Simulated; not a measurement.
# Fe3Pd, a composed functional: a self-consistent calculation at fixed positions

Program: an electronic-structure code (development build), plane waves with its own PAW datasets. The cell is a known structure type with other elements put in, at an estimated volume. It was generated, and needn't be a real material.

## Input

Lengths are in Å, energies in eV and positions fractional. Keys for the starting density, mixing and convergence are left out.

```yaml
crystal:
  lattice:
    - [3.332777, 0.0, 0.0]
    - [0.0, 3.332777, 0.0]
    - [0.0, 0.0, 3.332777]
  atoms:
    - { symbol: Fe, position: [0.0, 0.5, 0.5], spin: 4.0 }
    - { symbol: Fe, position: [0.5, 0.0, 0.5], spin: 4.0 }
    - { symbol: Fe, position: [0.5, 0.5, 0.0], spin: 4.0 }
    - { symbol: Pd, position: [0.0, 0.0, 0.0], spin: 1.0 }
kpoints:
  mp_grid: { grid: [5, 5, 5], shift: [0, 0, 0] }
magnetization:
  spin_polarized: true
scf:
  occupations: { method: fermi_dirac }
hamiltonian:
  pseudopotentials: { kind: paw }
  xc:
    exchange: hjs_pbesol
    correlation: pbesol
    exx: { coeff: 0.167, omega: 0.213 }
basis:
  ecutwfc: 420
```

## Result

- Free energy: -20278.1430 eV per cell, -5069.5358 eV per atom (its zero depends on the PAW datasets)
- Energy extrapolated to zero smearing: -20278.0993 eV per cell
- Valence electrons: 66
- k-points at the start of the run: 10
- Spin: collinear
- Total spin moment of the cell: about -8.1 μB

Electrons near each atom are the smooth valence density's integral over a sphere (radii in Å: Fe 1.40, Pd 1.40). The spheres may overlap, only waves up to 11 Å⁻¹ are summed, and the values aren't ionic charges. The spin moments are the program's own, from other spheres that don't overlap.

| Atom | Electrons | Spin moment, μB |
|---|---|---|
| Fe 1 | 17.04 | -2.64 |
| Fe 2 | 17.04 | -2.64 |
| Fe 3 | 17.04 | -2.64 |
| Pd 4 | 18.61 | -0.43 |

Long-wave Fourier components of the smooth valence density, as the integral over the cell of the density times exp(-iG·r), in electrons:

| h k l | d, Å | Re | Im |
|---|---|---|---|
| 0 0 1 | 3.333 | 0.39 | 0.00 |
| 0 1 0 | 3.333 | 0.39 | 0.00 |
| 1 0 0 | 3.333 | 0.39 | 0.00 |
| 0 1 1 | 2.357 | -0.50 | 0.00 |
| 0 1 -1 | 2.357 | -0.50 | 0.00 |
| 1 0 1 | 2.357 | -0.50 | 0.00 |
| 1 0 -1 | 2.357 | -0.50 | 0.00 |
| 1 1 0 | 2.357 | -0.50 | 0.00 |
| 1 -1 0 | 2.357 | -0.50 | 0.00 |
| 1 1 1 | 1.924 | 31.1 | 0.00 |
| 1 1 -1 | 1.924 | 31.1 | 0.00 |
| 1 -1 1 | 1.924 | 31.1 | 0.00 |
| 1 -1 -1 | 1.924 | 31.1 | 0.00 |
| 0 0 2 | 1.666 | 25.8 | 0.00 |

This state isn't known to be the ground state.
